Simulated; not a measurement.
# SnOYb3, r2SCAN0: a self-consistent calculation at fixed positions

Program: an electronic-structure code (development build), plane waves with its own PAW datasets. The cell is strained, with displaced atoms. It was generated, and needn't be a real material.

## Input

Lengths are in Å, energies in eV and positions fractional. Keys for the starting density, mixing and convergence are left out.

```yaml
crystal:
  lattice:
    - [4.852377, -0.048261, -0.067947]
    - [-0.048261, 4.821404, 0.061779]
    - [-0.067947, 0.061779, 4.795384]
  atoms:
    - { symbol: Sn, position: [0.994873, 0.003005, 0.999264] }
    - { symbol: O, position: [0.500327, 0.501698, 0.502759] }
    - { symbol: Yb, position: [0.00252, 0.484185, 0.504321], spin: 1.0 }
    - { symbol: Yb, position: [0.514385, 0.992961, 0.514041], spin: 1.0 }
    - { symbol: Yb, position: [0.501971, 0.517581, 0.993324], spin: 1.0 }
kpoints:
  mp_grid: { grid: [2, 2, 2], shift: [0, 0, 0] }
magnetization:
  spin_polarized: true
scf:
  occupations: { method: fermi_dirac }
hamiltonian:
  pseudopotentials: { kind: paw }
  xc: r2scan0
basis:
  ecutwfc: 500
```

## Result

The hybrid ran on the mesh above. Its free energy and density were then corrected to a 4×4×4 mesh, by adding the change that an r2SCAN run showed between the two meshes.

- Free energy: -48013.9573 eV per cell, -9602.7915 eV per atom (its zero depends on the PAW datasets)
- Valence electrons: 92
- k-points at the start of the run: 8
- Spin: collinear
- Total spin moment of the cell: about 0.2 μB

Electrons near each atom are the smooth valence density's integral over a sphere (radii in Å: Sn 1.40, O 0.95, Yb 1.40). The spheres may overlap, only waves up to 11 Å⁻¹ are summed, and the values aren't ionic charges. The spin moments are the program's own, from other spheres that don't overlap.

| Atom | Electrons | Spin moment, μB |
|---|---|---|
| Sn 1 | 12.37 | 0.11 |
| O 2 | 5.74 | 0.01 |
| Yb 3 | 22.16 | 0.02 |
| Yb 4 | 22.17 | 0.02 |
| Yb 5 | 22.18 | 0.02 |

Long-wave Fourier components of the smooth valence density, as its integral over the cell times exp(-iG·r), in electrons:

| h k l | d, Å | Re | Im |
|---|---|---|---|
| 1 0 0 | 4.850 | -14.4 | 2.14 |
| 0 1 0 | 4.819 | -14.2 | 0.97 |
| 0 0 1 | 4.793 | -14.4 | 3.34 |
| 1 0 -1 | 3.458 | -3.62 | 1.06 |
| 1 -1 0 | 3.452 | -3.49 | 6.71 |
| 0 1 1 | 3.442 | -3.65 | 3.01 |
| 1 1 0 | 3.386 | -3.84 | -2.75 |
| 1 0 1 | 3.363 | -4.06 | -2.63 |
| 0 1 -1 | 3.356 | -3.60 | 2.37 |
| 1 -1 -1 | 2.853 | 51.5 | -1.00 |
| 1 1 -1 | 2.768 | 50.1 | -0.15 |
| 1 1 1 | 2.763 | 50.2 | -2.20 |
| 1 -1 1 | 2.752 | 49.6 | -3.02 |
| 2 0 0 | 2.425 | 53.4 | -3.01 |

This state isn't known to be the ground state.
